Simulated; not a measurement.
# EuN, PBE: a self-consistent calculation at fixed positions

Program: an electronic-structure code (development build), plane waves with its own PAW datasets. The cell is strained, with displaced atoms. It was generated, and needn't be a real material.

## Input

Lengths are in Å, energies in eV and positions fractional. Keys for the starting density, mixing and convergence are left out.

```yaml
crystal:
  lattice:
    - [0.033977, 2.496421, 2.468649]
    - [2.525667, 0.043906, 2.458719]
    - [2.516376, 2.4772, 0.053197]
  atoms:
    - { symbol: Eu, position: [0.010835, 0.049981, 0.934727] }
    - { symbol: "N", position: [0.490762, 0.503365, 0.492037] }
kpoints:
  mp_grid: { grid: [6, 6, 6], shift: [0.0, 0.5, 0.0] }
magnetization:
  spin_polarized: true
scf:
  occupations: { method: fermi_dirac }
hamiltonian:
  pseudopotentials: { kind: paw }
  xc: pbe
basis:
  ecutwfc: 420
```

## Result

- Free energy: -9152.3459 eV per cell, -4576.1729 eV per atom (its zero depends on the PAW datasets)
- Energy extrapolated to zero smearing: -9152.2935 eV per cell
- Valence electrons: 22
- k-points at the start of the run: 108
- Spin: collinear
- Total spin moment of the cell: about 6.0 μB

Electrons near each atom are the smooth valence density's integral over a sphere (radii in Å: Eu 1.40, N 1.02). The spheres may overlap, only waves up to 11 Å⁻¹ are summed, and the values aren't ionic charges. The spin moments are the program's own, from other spheres that don't overlap.

| Atom | Electrons | Spin moment, μB |
|---|---|---|
| Eu 1 | 14.96 | 6.01 |
| N 2 | 4.81 | -0.35 |

Long-wave Fourier components of the smooth valence density, as its integral over the cell times exp(-iG·r), in electrons:

| h k l | d, Å | Re | Im |
|---|---|---|---|
| 1 1 1 | 2.901 | 5.95 | -0.03 |
| 1 0 0 | 2.849 | 5.83 | -0.82 |
| 0 1 0 | 2.832 | 5.37 | -2.76 |
| 0 0 1 | 2.818 | 5.04 | 3.47 |
| 0 1 1 | 2.504 | 10.9 | 0.85 |
| 1 0 1 | 2.464 | 10.3 | 2.93 |
| 1 1 0 | 2.436 | 10.0 | -2.75 |
| 1 1 2 | 1.765 | 5.74 | 2.18 |
| 1 2 1 | 1.761 | 5.97 | -1.19 |
| 2 1 1 | 1.755 | 6.09 | 0.04 |
| 1 -1 0 | 1.748 | 5.92 | 1.22 |
| 1 0 -1 | 1.731 | 5.44 | -2.03 |
| 0 1 -1 | 1.711 | 4.69 | -2.97 |
| 1 2 2 | 1.519 | 2.25 | 0.29 |

This state isn't known to be the ground state.
